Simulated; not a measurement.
# ScB12, a composed functional: a self-consistent calculation at fixed positions

Program: an electronic-structure code (development build), plane waves with its own PAW datasets. The cell matches entry 1511397 of the Crystallography Open Database, at 1.042 times its volume per atom.

## Input

Lengths are in Å, energies in eV and positions fractional. Keys for the starting density, mixing and convergence are left out.

```yaml
crystal:
  lattice:
    - [0.0, 3.752087, 3.752087]
    - [3.752087, 0.0, 3.752087]
    - [3.752087, 3.752087, 0.0]
  atoms:
    - { symbol: Sc, position: [0.0, 0.0, 0.0] }
    - { symbol: B, position: [0.837, 0.5, 0.5] }
    - { symbol: B, position: [0.837, 0.5, 0.163] }
    - { symbol: B, position: [0.5, 0.837, 0.163] }
    - { symbol: B, position: [0.5, 0.837, 0.5] }
    - { symbol: B, position: [0.163, 0.5, 0.5] }
    - { symbol: B, position: [0.5, 0.163, 0.5] }
    - { symbol: B, position: [0.5, 0.163, 0.837] }
    - { symbol: B, position: [0.163, 0.5, 0.837] }
    - { symbol: B, position: [0.163, 0.837, 0.5] }
    - { symbol: B, position: [0.5, 0.5, 0.837] }
    - { symbol: B, position: [0.5, 0.5, 0.163] }
    - { symbol: B, position: [0.837, 0.163, 0.5] }
kpoints:
  mp_grid: { grid: [4, 4, 4], shift: [0.0, 0.0, 0.0] }
magnetization:
  spin_polarized: false
scf:
  occupations: { method: fermi_dirac }
  lower_state_search: "off"
hamiltonian:
  pseudopotentials: { kind: paw }
  xc: { exchange: slater, correlation: lda }
basis:
  ecutwfc: 420
```

## Result

- Free energy: -3888.6591 eV per cell, -299.1276 eV per atom (its zero depends on the PAW datasets)
- Energy extrapolated to zero smearing: -3888.6095 eV per cell
- Valence electrons: 47
- k-points at the start of the run: 8
- Spin: not polarised

Electrons near each atom are the smooth valence density's integral over a sphere (radii in Å: Sc 1.40, B 1.15). The spheres may overlap, only waves up to 11 Å⁻¹ are summed, and the values aren't ionic charges.

| Atom | Electrons |
|---|---|
| Sc 1 | 9.53 |
| B 2 | 3.40 |
| B 3 | 3.40 |
| B 4 | 3.40 |
| B 5 | 3.40 |
| B 6 | 3.40 |
| B 7 | 3.40 |
| B 8 | 3.40 |
| B 9 | 3.40 |
| B 10 | 3.40 |
| B 11 | 3.40 |
| B 12 | 3.40 |
| B 13 | 3.40 |

Long-wave Fourier components of the smooth valence density, as its integral over the cell times exp(-iG·r), in electrons:

| h k l | d, Å | Re | Im |
|---|---|---|---|
| 0 1 0 | 4.332 | 2.11 | 0.00 |
| 1 0 0 | 4.332 | 2.11 | 0.00 |
| 0 0 1 | 4.332 | 2.11 | 0.00 |
| 1 1 1 | 4.332 | 2.11 | 0.00 |
| 1 1 0 | 3.752 | 7.00 | 0.00 |
| 0 1 1 | 3.752 | 7.00 | 0.00 |
| 1 0 1 | 3.752 | 7.00 | 0.00 |
| 0 1 -1 | 2.653 | 2.09 | 0.00 |
| 1 0 -1 | 2.653 | 2.09 | 0.00 |
| 1 2 1 | 2.653 | 2.09 | 0.00 |
| 1 -1 0 | 2.653 | 2.09 | 0.00 |
| 2 1 1 | 2.653 | 2.09 | 0.00 |
| 1 1 2 | 2.653 | 2.09 | 0.00 |
| 0 2 1 | 2.263 | 7.08 | 0.00 |

This state isn't known to be the ground state.
